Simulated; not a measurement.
# K2Yb2As2S8, a composed functional: a self-consistent calculation at fixed positions

Program: an electronic-structure code (development build), plane waves with its own PAW datasets. The cell is a slab in vacuum. It was generated, and needn't be a real material.

## Input

Lengths are in Å, energies in eV and positions fractional. Keys for the starting density, mixing and convergence are left out.

```yaml
crystal:
  lattice:
    - [8.476089, 0.0, 0.0]
    - [-1.811324, 6.172504, 0.0]
    - [0.0, 0.0, 15.18891]
  atoms:
    - { symbol: K, position: [0.043272, 0.268264, 0.063767] }
    - { symbol: K, position: [0.907795, 0.695069, 0.283478] }
    - { symbol: Yb, position: [0.542275, 0.215558, 0.057269] }
    - { symbol: Yb, position: [0.437478, 0.7456, 0.272857] }
    - { symbol: As, position: [0.321991, 0.206388, 0.308023] }
    - { symbol: As, position: [0.683142, 0.790291, 0.077822] }
    - { symbol: S, position: [0.306135, 0.045373, 0.170369] }
    - { symbol: S, position: [0.659048, 0.925379, 0.376839] }
    - { symbol: S, position: [0.279756, 0.971793, 0.404105] }
    - { symbol: S, position: [0.702501, 0.999307, 0.154935] }
    - { symbol: S, position: [0.820288, 0.58063, 0.060199] }
    - { symbol: S, position: [0.148041, 0.40112, 0.29745] }
    - { symbol: S, position: [0.547619, 0.434533, 0.299432] }
    - { symbol: S, position: [0.424303, 0.565214, 0.094724] }
kpoints:
  mp_grid: { grid: [3, 3, 1], shift: [0.5, 0.5, 0.0] }
magnetization:
  spin_polarized: false
scf:
  occupations: { method: fermi_dirac }
  lower_state_search: "off"
hamiltonian:
  pseudopotentials: { kind: paw }
  xc: { exchange: pbe, correlation: pbe }
basis:
  ecutwfc: 420
```

## Result

- Free energy: -47599.4162 eV per cell, -3399.9583 eV per atom (its zero depends on the PAW datasets)
- Energy extrapolated to zero smearing: -47599.1848 eV per cell
- Valence electrons: 144
- k-points at the start of the run: 5
- Spin: not polarised

Electrons near each atom are the smooth valence density's integral over a sphere (radii in Å: K 1.40, Yb 1.40, As 1.40, S 1.32). The spheres may overlap, only waves up to 11 Å⁻¹ are summed, and the values aren't ionic charges.

| Atom | Electrons |
|---|---|
| K 1 | 7.80 |
| K 2 | 7.81 |
| Yb 3 | 22.08 |
| Yb 4 | 22.15 |
| As 5 | 14.77 |
| As 6 | 15.33 |
| S 7 | 5.38 |
| S 8 | 5.14 |
| S 9 | 5.39 |
| S 10 | 6.24 |
| S 11 | 5.55 |
| S 12 | 5.36 |
| S 13 | 5.58 |
| S 14 | 5.36 |

Long-wave Fourier components of the smooth valence density, as its integral over the cell times exp(-iG·r), in electrons:

| h k l | d, Å | Re | Im |
|---|---|---|---|
| 0 0 1 | 15.189 | 36.0 | -98.0 |
| 1 0 0 | 8.133 | -51.5 | -1.12 |
| 0 0 2 | 7.595 | -14.5 | -14.9 |
| 1 0 1 | 7.170 | -25.0 | 59.4 |
| 1 0 -1 | 7.170 | -3.48 | -11.7 |
| 0 1 0 | 6.173 | 8.99 | 1.76 |
| 1 -1 0 | 5.759 | 8.71 | 1.63 |
| 0 1 1 | 5.718 | 8.04 | -16.9 |
| 0 1 -1 | 5.718 | -11.5 | -7.12 |
| 1 0 2 | 5.551 | 29.4 | 32.7 |
| 1 0 -2 | 5.551 | -17.1 | 19.1 |
| 1 -1 1 | 5.385 | 7.62 | -10.6 |
| 1 -1 -1 | 5.385 | -6.06 | 4.18 |
| 0 0 3 | 5.063 | 40.6 | -18.9 |

This state isn't known to be the ground state.
